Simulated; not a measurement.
# O2CSH2, r2SCAN: a self-consistent calculation at fixed positions

Program: an electronic-structure code (development build), plane waves with its own PAW datasets. The system is an isolated atom, molecule or cluster in a periodic box.

## Input

Lengths are in Å, energies in eV and positions fractional. Keys for the starting density, mixing and convergence are left out.

```yaml
crystal:
  lattice:
    - [9.814832, 0.0, 0.0]
    - [0.0, 10.729712, 0.0]
    - [0.0, 0.0, 10.572385]
  atoms:
    - { symbol: O, position: [0.40341187, 0.516490689, 0.625494166] }
    - { symbol: C, position: [0.452000869, 0.516102209, 0.515514795] }
    - { symbol: O, position: [0.475278646, 0.630985445, 0.4563165] }
    - { symbol: S, position: [0.48932864, 0.369014555, 0.442284517] }
    - { symbol: H, position: [0.422571318, 0.628387711, 0.375903457] }
    - { symbol: H, position: [0.59658813, 0.407583091, 0.374505834] }
kpoints:
  mp_grid: { grid: [1, 1, 1], shift: [0.0, 0.0, 0.0] }
magnetization:
  spin_polarized: false
scf:
  occupations: { method: gaussian, width: 0.149 }
  lower_state_search: "off"
hamiltonian:
  pseudopotentials: { kind: paw }
  xc: r2scan
basis:
  ecutwfc: 500
```

## Result

- Free energy: -2324.4897 eV per cell, -387.4149 eV per atom (its zero depends on the PAW datasets)
- Energy extrapolated to zero smearing: -2324.4897 eV per cell
- Valence electrons: 24
- k-points at the start of the run: 1
- Spin: not polarised

Electrons near each atom are the smooth valence density's integral over a sphere (radii in Å: O 0.95, C 1.06, S 1.32, H 0.66). The spheres may overlap, only waves up to 11 Å⁻¹ are summed, and the values aren't ionic charges.

| Atom | Electrons |
|---|---|
| O 1 | 5.88 |
| C 2 | 5.00 |
| O 3 | 5.95 |
| S 4 | 5.65 |
| H 5 | 0.97 |
| H 6 | 0.76 |

Long-wave Fourier components of the smooth valence density, as its integral over the cell times exp(-iG·r), in electrons:

| h k l | d, Å | Re | Im |
|---|---|---|---|
| 0 1 0 | 10.730 | -18.8 | 1.35 |
| 0 0 1 | 10.572 | -20.1 | -0.04 |
| 1 0 0 | 9.815 | -21.3 | -5.68 |
| 0 1 1 | 7.531 | 14.9 | -2.71 |
| 0 1 -1 | 7.531 | 16.2 | -0.06 |
| 1 1 0 | 7.242 | 17.8 | 3.70 |
| 1 -1 0 | 7.242 | 15.2 | 6.37 |
| 1 0 1 | 7.193 | 20.2 | 5.00 |
| 1 0 -1 | 7.193 | 15.7 | 3.87 |
| 1 1 1 | 5.975 | -16.7 | -1.91 |
| 1 1 -1 | 5.975 | -13.0 | -3.13 |
| 1 -1 1 | 5.975 | -15.4 | -4.45 |
| 1 -1 -1 | 5.975 | -9.93 | -6.06 |
| 0 2 0 | 5.365 | 7.96 | -2.60 |

This state isn't known to be the ground state.
